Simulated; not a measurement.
# EuHfCl8, r2SCAN: a self-consistent calculation at fixed positions

Program: an electronic-structure code (development build), plane waves with its own PAW datasets. The cell is a crystal's, with a point defect. It was generated, and needn't be a real material.

## Input

Lengths are in Å, energies in eV and positions fractional. Keys for the starting density, mixing and convergence are left out.

```yaml
crystal:
  lattice:
    - [6.499739, 0.089404, 0.137489]
    - [0.104241, 7.513306, -0.325849]
    - [-1.951538, -0.287456, 6.012434]
  atoms:
    - { symbol: Eu, position: [0.493956, 0.311573, 0.251275] }
    - { symbol: Hf, position: [0.502675, 0.634351, 0.760259] }
    - { symbol: Cl, position: [0.281968, 0.595341, 0.99814] }
    - { symbol: Cl, position: [0.741627, 0.624594, 0.450571] }
    - { symbol: Cl, position: [0.730799, 0.373937, 0.006641] }
    - { symbol: Cl, position: [0.274638, 0.407888, 0.530718] }
    - { symbol: Cl, position: [0.222954, 0.145036, 0.002794] }
    - { symbol: Cl, position: [0.733423, 0.12665, 0.462456] }
    - { symbol: Cl, position: [0.778502, 0.874992, 0.975531] }
    - { symbol: Cl, position: [0.183096, 0.862402, 0.494671] }
kpoints:
  mp_grid: { grid: [3, 3, 3], shift: [0.5, 0.0, 0.0] }
magnetization:
  spin_polarized: false
scf:
  occupations: { method: fermi_dirac }
  lower_state_search: standard
hamiltonian:
  pseudopotentials: { kind: paw }
  xc: r2scan
total_charge: -2
basis:
  ecutwfc: 500
```

## Result

- Free energy: -33183.3377 eV per cell, -3318.3338 eV per atom (its zero depends on the PAW datasets)
- Energy extrapolated to zero smearing: -33183.2248 eV per cell
- Valence electrons: 101
- k-points at the start of the run: 14
- Spin: not polarised

Electrons near each atom are the smooth valence density's integral over a sphere (radii in Å: Eu 1.40, Hf 1.40, Cl 1.28). The spheres may overlap, only waves up to 11 Å⁻¹ are summed, and the values aren't ionic charges.

| Atom | Electrons |
|---|---|
| Eu 1 | 15.24 |
| Hf 2 | 23.82 |
| Cl 3 | 6.34 |
| Cl 4 | 6.25 |
| Cl 5 | 6.32 |
| Cl 6 | 6.39 |
| Cl 7 | 6.40 |
| Cl 8 | 6.41 |
| Cl 9 | 6.23 |
| Cl 10 | 6.19 |

Long-wave Fourier components of the smooth valence density, as its integral over the cell times exp(-iG·r), in electrons:

| h k l | d, Å | Re | Im |
|---|---|---|---|
| 0 1 0 | 7.490 | -23.9 | 3.75 |
| 1 0 0 | 6.225 | -36.6 | 0.50 |
| 0 0 1 | 6.035 | 1.76 | 6.92 |
| 1 0 -1 | 5.133 | -4.15 | 7.96 |
| 0 1 -1 | 4.912 | 27.0 | 8.03 |
| 1 1 0 | 4.788 | 22.7 | 0.40 |
| 1 -1 0 | 4.786 | 24.7 | 3.85 |
| 0 1 1 | 4.512 | -28.4 | -10.5 |
| 1 1 -1 | 4.389 | -26.1 | -12.1 |
| 1 -1 -1 | 4.095 | 31.3 | -6.58 |
| 1 0 1 | 3.818 | 0.40 | -8.13 |
| 0 2 0 | 3.745 | -9.03 | -11.3 |
| 1 -1 1 | 3.480 | -22.1 | 12.1 |
| 1 1 1 | 3.329 | 21.5 | 4.77 |

This state isn't known to be the ground state.
